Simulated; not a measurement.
# O2Ba4Mn4Re4, a composed functional: a self-consistent calculation at fixed positions

Program: an electronic-structure code (development build), plane waves with its own PAW datasets. The cell is a known structure type with other elements put in, then strained and with its atoms displaced. It was generated, and needn't be a real material.

## Input

Lengths are in Å, energies in eV and positions fractional. Keys for the starting density, mixing and convergence are left out.

```yaml
crystal:
  lattice:
    - [2.212798, 3.933001, -0.042188]
    - [-2.29572, 3.980876, -0.057658]
    - [0.06473, -0.241205, 19.395026]
  atoms:
    - { symbol: O, position: [0.337136, 0.332843, 0.749621] }
    - { symbol: O, position: [0.676902, 0.660419, 0.249209] }
    - { symbol: Ba, position: [0.999202, 0.99415, 0.0023] }
    - { symbol: Ba, position: [0.009461, 0.006001, 0.498853] }
    - { symbol: Mn, position: [0.346933, 0.334003, 0.651215] }
    - { symbol: Mn, position: [0.667062, 0.656366, 0.151621] }
    - { symbol: Mn, position: [0.332488, 0.332199, 0.851221] }
    - { symbol: Mn, position: [0.646403, 0.678328, 0.351845] }
    - { symbol: Re, position: [0.343644, 0.323598, 0.388447] }
    - { symbol: Re, position: [0.672064, 0.669678, 0.883744] }
    - { symbol: Re, position: [0.329442, 0.353669, 0.112624] }
    - { symbol: Re, position: [0.667408, 0.673067, 0.61067] }
    - { symbol: Ba, position: [0.016063, 0.990992, 0.252905] }
    - { symbol: Ba, position: [0.003389, 0.987637, 0.752091] }
kpoints:
  mp_grid: { grid: [5, 5, 1], shift: [0.5, 0.0, 0.0] }
magnetization:
  spin_polarized: false
scf:
  occupations: { method: fermi_dirac }
  lower_state_search: "off"
hamiltonian:
  pseudopotentials: { kind: paw }
  xc: { exchange: { slater: 0.22, rpbe: 0.78 }, correlation: pbesol }
basis:
  ecutwfc: 420
```

## Result

- Free energy: -83601.9264 eV per cell, -5971.5662 eV per atom (its zero depends on the PAW datasets)
- Energy extrapolated to zero smearing: -83601.5965 eV per cell
- Valence electrons: 172
- k-points at the start of the run: 13
- Spin: not polarised

Electrons near each atom are the smooth valence density's integral over a sphere (radii in Å: O 0.95, Ba 1.40, Mn 1.40, Re 1.40). The spheres may overlap, only waves up to 11 Å⁻¹ are summed, and the values aren't ionic charges.

| Atom | Electrons |
|---|---|
| O 1 | 5.67 |
| O 2 | 5.67 |
| Ba 3 | 7.38 |
| Ba 4 | 7.39 |
| Mn 5 | 14.49 |
| Mn 6 | 14.55 |
| Mn 7 | 14.47 |
| Mn 8 | 14.42 |
| Re 9 | 13.30 |
| Re 10 | 13.30 |
| Re 11 | 13.29 |
| Re 12 | 13.27 |
| Ba 13 | 7.46 |
| Ba 14 | 7.46 |

Long-wave Fourier components of the smooth valence density, as its integral over the cell times exp(-iG·r), in electrons:

| h k l | d, Å | Re | Im |
|---|---|---|---|
| 0 0 1 | 19.390 | -0.52 | -0.01 |
| 0 0 2 | 9.695 | -20.8 | 0.79 |
| 0 0 3 | 6.463 | -1.40 | -0.95 |
| 0 0 4 | 4.848 | -50.3 | -0.56 |
| 1 1 0 | 3.955 | -27.0 | 0.71 |
| 0 1 0 | 3.952 | -29.2 | 1.31 |
| 1 1 -1 | 3.895 | 20.3 | 2.72 |
| 0 1 -1 | 3.886 | -20.6 | -0.50 |
| 1 0 0 | 3.882 | -31.0 | -0.56 |
| 0 0 5 | 3.878 | 1.18 | -1.33 |
| 0 1 1 | 3.859 | 16.5 | 0.78 |
| 1 1 1 | 3.857 | -19.8 | -0.33 |
| 1 0 -1 | 3.811 | -15.1 | -0.45 |
| 1 0 1 | 3.801 | 19.5 | 0.06 |

This state isn't known to be the ground state.
